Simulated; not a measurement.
# Hg4F4Cl2, a composed functional: a self-consistent calculation at fixed positions

Program: an electronic-structure code (development build), plane waves with its own PAW datasets. The cell is a known structure type with other elements put in, then strained and with its atoms displaced. It was generated, and needn't be a real material.

## Input

Lengths are in Å, energies in eV and positions fractional. Keys for the starting density, mixing and convergence are left out.

```yaml
crystal:
  lattice:
    - [-5.482879, -0.095904, -0.207435]
    - [-0.095984, -5.568932, -0.024481]
    - [0.275307, 2.811271, 6.131208]
  atoms:
    - { symbol: Hg, position: [0.773435, 0.910743, 0.291638] }
    - { symbol: Hg, position: [0.206389, 0.413785, 0.306056] }
    - { symbol: Hg, position: [0.810073, 0.635126, 0.70297] }
    - { symbol: Hg, position: [0.236203, 0.124811, 0.682217] }
    - { symbol: F, position: [0.006525, 0.221655, 0.49364] }
    - { symbol: F, position: [0.996373, 0.760396, 0.484814] }
    - { symbol: F, position: [0.481295, 0.289612, 0.504743] }
    - { symbol: F, position: [0.519959, 0.751143, 0.493391] }
    - { symbol: Cl, position: [0.804694, 0.198184, 0.011793] }
    - { symbol: Cl, position: [0.247649, 0.755484, 0.016328] }
kpoints:
  mp_grid: { grid: [4, 4, 3], shift: [0.0, 0.0, 0.0] }
magnetization:
  spin_polarized: false
scf:
  occupations: { method: tetrahedron }
  lower_state_search: "off"
hamiltonian:
  pseudopotentials: { kind: paw }
  xc: { exchange: pbe, correlation: pbe }
basis:
  ecutwfc: 420
```

## Result

- Free energy: -60640.9216 eV per cell, -6064.0922 eV per atom (its zero depends on the PAW datasets)
- Valence electrons: 122
- k-points at the start of the run: 26
- Spin: not polarised

Electrons near each atom are the smooth valence density's integral over a sphere (radii in Å: Hg 1.40, F 0.96, Cl 1.28). The spheres may overlap, only waves up to 11 Å⁻¹ are summed, and the values aren't ionic charges.

| Atom | Electrons |
|---|---|
| Hg 1 | 18.50 |
| Hg 2 | 18.45 |
| Hg 3 | 18.43 |
| Hg 4 | 18.61 |
| F 5 | 6.81 |
| F 6 | 6.76 |
| F 7 | 6.66 |
| F 8 | 6.64 |
| Cl 9 | 6.11 |
| Cl 10 | 6.09 |

Long-wave Fourier components of the smooth valence density, as its integral over the cell times exp(-iG·r), in electrons:

| h k l | d, Å | Re | Im |
|---|---|---|---|
| 0 0 1 | 6.106 | -37.3 | -2.64 |
| 1 0 0 | 5.469 | 16.8 | -1.08 |
| 0 1 -1 | 5.078 | 1.33 | 2.25 |
| 0 1 0 | 5.052 | 2.57 | 1.65 |
| 1 0 -1 | 4.234 | -3.35 | 3.43 |
| 1 0 1 | 3.931 | -1.36 | 2.69 |
| 1 1 -1 | 3.842 | -16.1 | 5.87 |
| 1 1 0 | 3.711 | -29.2 | 7.02 |
| 1 -1 0 | 3.711 | 27.5 | 5.49 |
| 1 -1 1 | 3.611 | 21.7 | 6.47 |
| 0 1 -2 | 3.296 | 3.18 | 1.27 |
| 0 1 1 | 3.275 | 1.30 | 1.21 |
| 0 0 2 | 3.053 | -10.7 | -1.72 |
| 1 1 -2 | 2.930 | 53.7 | -9.53 |

This state isn't known to be the ground state.
